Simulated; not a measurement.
# Ru8Tm2B2, PBE: a self-consistent calculation at fixed positions

Program: an electronic-structure code (development build), plane waves with its own PAW datasets. The cell is a known structure type with other elements put in, then strained and with its atoms displaced. It was generated, and needn't be a real material.

## Input

Lengths are in Å, energies in eV and positions fractional. Keys for the starting density, mixing and convergence are left out.

```yaml
crystal:
  lattice:
    - [5.1872, 0.071214, -0.03611]
    - [-2.531927, 4.40954, -0.016023]
    - [-0.050358, -0.054876, 7.308412]
  atoms:
    - { symbol: Ru, position: [0.364707, 0.669102, 0.002288] }
    - { symbol: Ru, position: [0.64481, 0.319485, 0.001884] }
    - { symbol: Tm, position: [0.04721, 0.03807, 0.99648] }
    - { symbol: Ru, position: [0.511762, 0.995287, 0.288042] }
    - { symbol: Ru, position: [0.522915, 0.490562, 0.279378] }
    - { symbol: Ru, position: [0.991894, 0.476459, 0.291025] }
    - { symbol: Ru, position: [0.008192, 0.481083, 0.720255] }
    - { symbol: Ru, position: [0.47423, 0.498592, 0.716867] }
    - { symbol: Ru, position: [0.480983, 0.983073, 0.693563] }
    - { symbol: B, position: [0.335673, 0.683939, 0.502478] }
    - { symbol: B, position: [0.71292, 0.37316, 0.499337] }
    - { symbol: Tm, position: [0.002306, 0.010583, 0.486306] }
kpoints:
  mp_grid: { grid: [4, 4, 3], shift: [0.5, 0.0, 0.5] }
magnetization:
  spin_polarized: false
scf:
  occupations: { method: fermi_dirac }
  lower_state_search: "off"
hamiltonian:
  pseudopotentials: { kind: paw }
  xc: pbe
basis:
  ecutwfc: 420
```

## Result

- Free energy: -73162.9553 eV per cell, -6096.9129 eV per atom (its zero depends on the PAW datasets)
- Energy extrapolated to zero smearing: -73162.4585 eV per cell
- Valence electrons: 180
- k-points at the start of the run: 24
- Spin: not polarised

Electrons near each atom are the smooth valence density's integral over a sphere (radii in Å: Ru 1.40, Tm 1.40, B 1.15). The spheres may overlap, only waves up to 11 Å⁻¹ are summed, and the values aren't ionic charges.

| Atom | Electrons |
|---|---|
| Ru 1 | 15.48 |
| Ru 2 | 15.47 |
| Tm 3 | 21.00 |
| Ru 4 | 15.68 |
| Ru 5 | 15.75 |
| Ru 6 | 15.72 |
| Ru 7 | 15.67 |
| Ru 8 | 15.75 |
| Ru 9 | 15.74 |
| B 10 | 3.51 |
| B 11 | 3.35 |
| Tm 12 | 21.07 |

Long-wave Fourier components of the smooth valence density, as its integral over the cell times exp(-iG·r), in electrons:

| h k l | d, Å | Re | Im |
|---|---|---|---|
| 0 0 1 | 7.307 | 3.31 | -2.04 |
| 1 0 0 | 4.533 | -5.37 | -5.94 |
| 0 1 0 | 4.444 | -1.40 | -8.22 |
| 1 -1 0 | 4.426 | 0.29 | 4.35 |
| 1 0 -1 | 3.886 | -15.0 | -4.18 |
| 0 1 -1 | 3.822 | -4.33 | -1.86 |
| 1 0 1 | 3.819 | -1.13 | -4.70 |
| 1 -1 -1 | 3.793 | 3.83 | -1.39 |
| 1 -1 1 | 3.779 | -3.12 | -2.82 |
| 0 1 1 | 3.772 | -7.79 | -5.09 |
| 0 0 2 | 3.654 | 1.11 | 1.93 |
| 1 0 -2 | 2.872 | 34.8 | -10.8 |
| 0 1 -2 | 2.843 | 36.9 | -3.89 |
| 1 -1 -2 | 2.823 | 35.2 | -5.80 |

This state isn't known to be the ground state.
